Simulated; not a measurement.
# As4S7Li4, PBE: a self-consistent calculation at fixed positions

Program: an electronic-structure code (development build), plane waves with its own PAW datasets. The cell is a crystal's, with a point defect. It was generated, and needn't be a real material.

## Input

Lengths are in Å, energies in eV and positions fractional. Keys for the starting density, mixing and convergence are left out.

```yaml
crystal:
  lattice:
    - [3.830631, 2.855501, 5.140369]
    - [5.933838, -2.715031, -0.073045]
    - [2.078065, 5.233847, -4.85882]
  atoms:
    - { symbol: As, position: [0.439532, 0.113923, 0.11146] }
    - { symbol: As, position: [0.956408, 0.617876, 0.632774] }
    - { symbol: As, position: [0.414224, 0.155508, 0.570622] }
    - { symbol: As, position: [0.937809, 0.642997, 0.080424] }
    - { symbol: S, position: [0.131345, 0.367123, 0.411382] }
    - { symbol: S, position: [0.643374, 0.861957, 0.888922] }
    - { symbol: S, position: [0.080955, 0.391029, 0.851966] }
    - { symbol: S, position: [0.593569, 0.886976, 0.354162] }
    - { symbol: S, position: [0.116797, 0.853878, 0.64176] }
    - { symbol: S, position: [0.655667, 0.325258, 0.151836] }
    - { symbol: S, position: [0.11221, 0.886808, 0.126431] }
    - { symbol: Li, position: [0.370512, 0.630412, 0.372749] }
    - { symbol: Li, position: [0.870102, 0.137471, 0.876986] }
    - { symbol: Li, position: [0.370887, 0.61241, 0.874524] }
    - { symbol: Li, position: [0.88608, 0.130814, 0.369396] }
kpoints:
  mp_grid: { grid: [3, 3, 3], shift: [0.5, 0.5, 0.0] }
magnetization:
  spin_polarized: false
scf:
  occupations: { method: fermi_dirac }
  lower_state_search: "off"
hamiltonian:
  pseudopotentials: { kind: paw }
  xc: pbe
basis:
  ecutwfc: 420
```

## Result

- Free energy: -26564.9675 eV per cell, -1770.9978 eV per atom (its zero depends on the PAW datasets)
- Energy extrapolated to zero smearing: -26564.9278 eV per cell
- Valence electrons: 114
- k-points at the start of the run: 14
- Spin: not polarised

Electrons near each atom are the smooth valence density's integral over a sphere (radii in Å: As 1.40, S 1.32, Li 1.40). The spheres may overlap, only waves up to 11 Å⁻¹ are summed, and the values aren't ionic charges.

| Atom | Electrons |
|---|---|
| As 1 | 13.86 |
| As 2 | 14.25 |
| As 3 | 13.88 |
| As 4 | 13.89 |
| S 5 | 5.34 |
| S 6 | 5.22 |
| S 7 | 5.43 |
| S 8 | 5.26 |
| S 9 | 5.37 |
| S 10 | 5.29 |
| S 11 | 5.29 |
| Li 12 | 2.46 |
| Li 13 | 2.56 |
| Li 14 | 2.40 |
| Li 15 | 2.65 |

Long-wave Fourier components of the smooth valence density, as the integral over the cell of the density times exp(-iG·r), in electrons:

| h k l | d, Å | Re | Im |
|---|---|---|---|
| 0 0 1 | 7.430 | 3.88 | -2.93 |
| 1 0 0 | 6.648 | 6.82 | -5.23 |
| 0 1 0 | 6.184 | 3.60 | 2.34 |
| 1 1 0 | 5.480 | -41.6 | 21.9 |
| 1 0 -1 | 5.034 | -1.01 | -1.80 |
| 1 0 1 | 4.879 | 4.18 | 19.8 |
| 0 1 -1 | 4.800 | 5.74 | 12.0 |
| 0 1 1 | 4.708 | -5.18 | -1.55 |
| 1 1 -1 | 4.504 | 3.77 | 4.12 |
| 1 1 1 | 4.322 | 1.32 | -4.20 |
| 1 -1 0 | 3.945 | -18.3 | -30.8 |
| 0 0 2 | 3.715 | 12.0 | -29.4 |
| 1 -1 -1 | 3.493 | -0.50 | -3.40 |
| 1 -1 1 | 3.476 | -4.29 | -1.67 |

This state isn't known to be the ground state.
